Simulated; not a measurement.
# Ag2K2F8, a composed functional: a self-consistent calculation at fixed positions

Program: an electronic-structure code (development build), plane waves with its own PAW datasets. The cell is a known structure type with other elements put in, at an estimated volume, with no exact symmetry. It was generated, and needn't be a real material.

## Input

Lengths are in Å, energies in eV and positions fractional. Keys for the starting density, mixing and convergence are left out.

```yaml
crystal:
  lattice:
    - [0.03280579, 5.54660434, -0.06053061]
    - [5.78242945, 0.03280579, 0.10957615]
    - [2.7993626, 2.84950576, -5.73107193]
  atoms:
    - { symbol: Ag, position: [0.488868, 0.993328, 0.012095] }
    - { symbol: Ag, position: [0.987063, 0.497899, 0.988904] }
    - { symbol: K, position: [0.251206, 0.240543, 0.499271] }
    - { symbol: K, position: [0.751602, 0.770269, 0.493826] }
    - { symbol: F, position: [0.763937, 0.275486, 0.771698] }
    - { symbol: F, position: [0.253299, 0.453517, 0.774745] }
    - { symbol: F, position: [0.457038, 0.952082, 0.780844] }
    - { symbol: F, position: [0.945029, 0.800361, 0.781819] }
    - { symbol: F, position: [0.707687, 0.561338, 0.242009] }
    - { symbol: F, position: [0.229284, 0.744102, 0.230922] }
    - { symbol: F, position: [0.064955, 0.248327, 0.228664] }
    - { symbol: F, position: [0.552551, 0.02714, 0.219064] }
kpoints:
  mp_grid: { grid: [4, 4, 3], shift: [0.5, 0.0, 0.5] }
magnetization:
  spin_polarized: false
scf:
  occupations: { method: fermi_dirac }
  lower_state_search: "off"
hamiltonian:
  pseudopotentials: { kind: paw }
  xc: { exchange: { rpw86: 0.43, b88: 0.57 }, correlation: vwn5 }
basis:
  ecutwfc: 420
```

## Result

- Free energy: -25055.1811 eV per cell, -2087.9318 eV per atom (its zero depends on the PAW datasets)
- Energy extrapolated to zero smearing: -25055.1810 eV per cell
- Valence electrons: 112
- k-points at the start of the run: 24
- Spin: not polarised

Electrons near each atom are the smooth valence density's integral over a sphere (radii in Å: Ag 1.40, K 1.40, F 0.96). The spheres may overlap, only waves up to 11 Å⁻¹ are summed, and the values aren't ionic charges.

| Atom | Electrons |
|---|---|
| Ag 1 | 19.87 |
| Ag 2 | 19.05 |
| K 3 | 7.89 |
| K 4 | 7.88 |
| F 5 | 6.73 |
| F 6 | 6.84 |
| F 7 | 6.79 |
| F 8 | 6.72 |
| F 9 | 6.70 |
| F 10 | 6.84 |
| F 11 | 6.70 |
| F 12 | 6.88 |

Long-wave Fourier components of the smooth valence density, as its integral over the cell times exp(-iG·r), in electrons:

| h k l | d, Å | Re | Im |
|---|---|---|---|
| 0 0 1 | 5.752 | 25.9 | -0.59 |
| 0 1 0 | 5.244 | 2.50 | 1.55 |
| 0 1 1 | 5.087 | 2.04 | -0.70 |
| 1 0 1 | 5.038 | -1.38 | 3.30 |
| 1 0 0 | 4.954 | -0.75 | 0.05 |
| 1 1 1 | 4.026 | -32.5 | -0.82 |
| 1 -1 0 | 3.977 | -29.1 | 0.75 |
| 1 -1 1 | 3.337 | -39.3 | -1.92 |
| 1 1 0 | 3.315 | -40.5 | -2.83 |
| 1 1 2 | 3.282 | -37.2 | -1.10 |
| 0 1 -1 | 3.252 | -1.46 | 1.81 |
| 1 -1 -1 | 3.209 | -39.0 | -0.16 |
| 1 0 2 | 3.186 | -0.79 | 4.65 |
| 0 1 2 | 3.141 | -0.74 | -4.92 |

This state isn't known to be the ground state.
